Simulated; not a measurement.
# VN, PBE +U: a self-consistent calculation at fixed positions

Program: an electronic-structure code (development build), plane waves with its own PAW datasets. The cell is a known structure type with other elements put in, at an estimated volume. It was generated, and needn't be a real material.

## Input

Lengths are in Å, energies in eV and positions fractional. Keys for the starting density, mixing and convergence are left out.

```yaml
crystal:
  lattice:
    - [0.0, 2.10521562, 2.10521562]
    - [2.10521562, 0.0, 2.10521562]
    - [2.10521562, 2.10521562, 0.0]
  symmetry: { detect: false, time_reversal: true }
  atoms:
    - { symbol: V, position: [0.0, 0.0, 0.0], spin: 2.0 }
    - { symbol: "N", position: [0.5, 0.5, 0.5] }
kpoints:
  mp_grid: { grid: [7, 7, 7], shift: [0.0, 0.0, 0.0] }
magnetization:
  spin_polarized: true
scf:
  occupations: { method: fermi_dirac }
  lower_state_search: "off"
hamiltonian:
  pseudopotentials: { kind: paw }
  xc: pbe
  hubbard:
    projectors: all-electron-ortho-atomic
    sites: [{ l: d, u_eff: 2.01, site: 0 }]
basis:
  ecutwfc: 420
```

## Result

- Free energy: -3296.1903 eV per cell, -1648.0952 eV per atom (its zero depends on the PAW datasets)
- Energy extrapolated to zero smearing: -3296.1677 eV per cell
- Valence electrons: 18
- k-points at the start of the run: 172
- Spin: collinear
- Total spin moment of the cell: about 1.7 μB

Electrons near each atom are the smooth valence density's integral over a sphere (radii in Å: V 1.40, N 1.02). The spheres may overlap, only waves up to 11 Å⁻¹ are summed, and the values aren't ionic charges. The spin moments are the program's own, from other spheres that don't overlap.

| Atom | Electrons | Spin moment, μB |
|---|---|---|
| V 1 | 12.76 | 1.37 |
| N 2 | 5.03 | -0.06 |

Eigenvalues of the Hubbard occupation matrices (spin up; spin down):

- V 1 3d: 0.31 0.34 0.42 0.69 0.92; 0.13 0.15 0.17 0.24 0.25

Long-wave Fourier components of the smooth valence density, as its integral over the cell times exp(-iG·r), in electrons:

| h k l | d, Å | Re | Im |
|---|---|---|---|
| 0 0 1 | 2.431 | 4.23 | 0.00 |
| 0 1 0 | 2.431 | 4.23 | 0.00 |
| 1 0 0 | 2.431 | 4.21 | 0.00 |
| 1 1 1 | 2.431 | 4.21 | 0.00 |
| 0 1 1 | 2.105 | 8.39 | 0.00 |
| 1 0 1 | 2.105 | 8.30 | 0.00 |
| 1 1 0 | 2.105 | 8.30 | 0.00 |
| 0 1 -1 | 1.489 | 4.75 | 0.00 |
| 1 0 -1 | 1.489 | 4.71 | 0.00 |
| 1 1 2 | 1.489 | 4.71 | 0.00 |
| 1 2 1 | 1.489 | 4.71 | 0.00 |
| 1 -1 0 | 1.489 | 4.71 | 0.00 |
| 2 1 1 | 1.489 | 4.64 | 0.00 |
| 0 1 2 | 1.270 | 2.09 | 0.00 |

This state isn't known to be the ground state.
